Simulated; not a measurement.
# ZrN3CO, PBE: a self-consistent calculation at fixed positions

Program: an electronic-structure code (development build), plane waves with its own PAW datasets. The system is an isolated atom, molecule or cluster in a periodic box.

## Input

Lengths are in Å, energies in eV and positions fractional. Keys for the starting density, mixing and convergence are left out.

```yaml
crystal:
  lattice:
    - [15.345683, 0.0, 0.0]
    - [0.0, 15.345683, 0.0]
    - [0.0, 0.0, 15.345683]
  atoms:
    - { symbol: Zr, position: [0.5, 0.5, 0.5] }
    - { symbol: "N", position: [0.585619716, 0.585619716, 0.585619716] }
    - { symbol: "N", position: [0.585619716, 0.414380284, 0.414380284] }
    - { symbol: "N", position: [0.414380284, 0.585619716, 0.414380284] }
    - { symbol: C, position: [0.408004746, 0.408004746, 0.591995254] }
    - { symbol: O, position: [0.364738324, 0.364738324, 0.635261676] }
kpoints:
  mp_grid: { grid: [1, 1, 1], shift: [0.0, 0.0, 0.0] }
magnetization:
  spin_polarized: false
scf:
  occupations: { method: fermi_dirac }
  lower_state_search: "off"
hamiltonian:
  pseudopotentials: { kind: paw }
  xc: pbe
total_charge: -1
basis:
  ecutwfc: 420
```

## Result

- Free energy: -6144.0037 eV per cell, -1024.0006 eV per atom (its zero depends on the PAW datasets)
- Energy extrapolated to zero smearing: -6143.7900 eV per cell
- Valence electrons: 38
- k-points at the start of the run: 1
- Spin: not polarised

Electrons near each atom are the smooth valence density's integral over a sphere (radii in Å: Zr 1.40, N 1.02, C 1.06, O 0.95). The spheres may overlap, only waves up to 11 Å⁻¹ are summed, and the values aren't ionic charges.

| Atom | Electrons |
|---|---|
| Zr 1 | 9.97 |
| N 2 | 4.30 |
| N 3 | 4.30 |
| N 4 | 4.30 |
| C 5 | 4.72 |
| O 6 | 5.96 |

Long-wave Fourier components of the smooth valence density, as its integral over the cell times exp(-iG·r), in electrons:

| h k l | d, Å | Re | Im |
|---|---|---|---|
| 0 0 1 | 15.346 | -32.1 | 3.84 |
| 0 1 0 | 15.346 | -32.1 | -3.84 |
| 1 0 0 | 15.346 | -32.1 | -3.84 |
| 0 1 1 | 10.851 | 30.6 | 0.00 |
| 0 1 -1 | 10.851 | 24.5 | 4.66 |
| 1 0 1 | 10.851 | 30.6 | 0.00 |
| 1 0 -1 | 10.851 | 24.5 | 4.66 |
| 1 1 0 | 10.851 | 24.5 | 4.66 |
| 1 -1 0 | 10.851 | 30.6 | 0.00 |
| 1 1 1 | 8.860 | -25.9 | -6.57 |
| 1 1 -1 | 8.860 | -18.3 | 1.07 |
| 1 -1 1 | 8.860 | -25.9 | 6.57 |
| 1 -1 -1 | 8.860 | -25.9 | -6.57 |
| 0 0 2 | 7.673 | 17.9 | -4.50 |

This state isn't known to be the ground state.
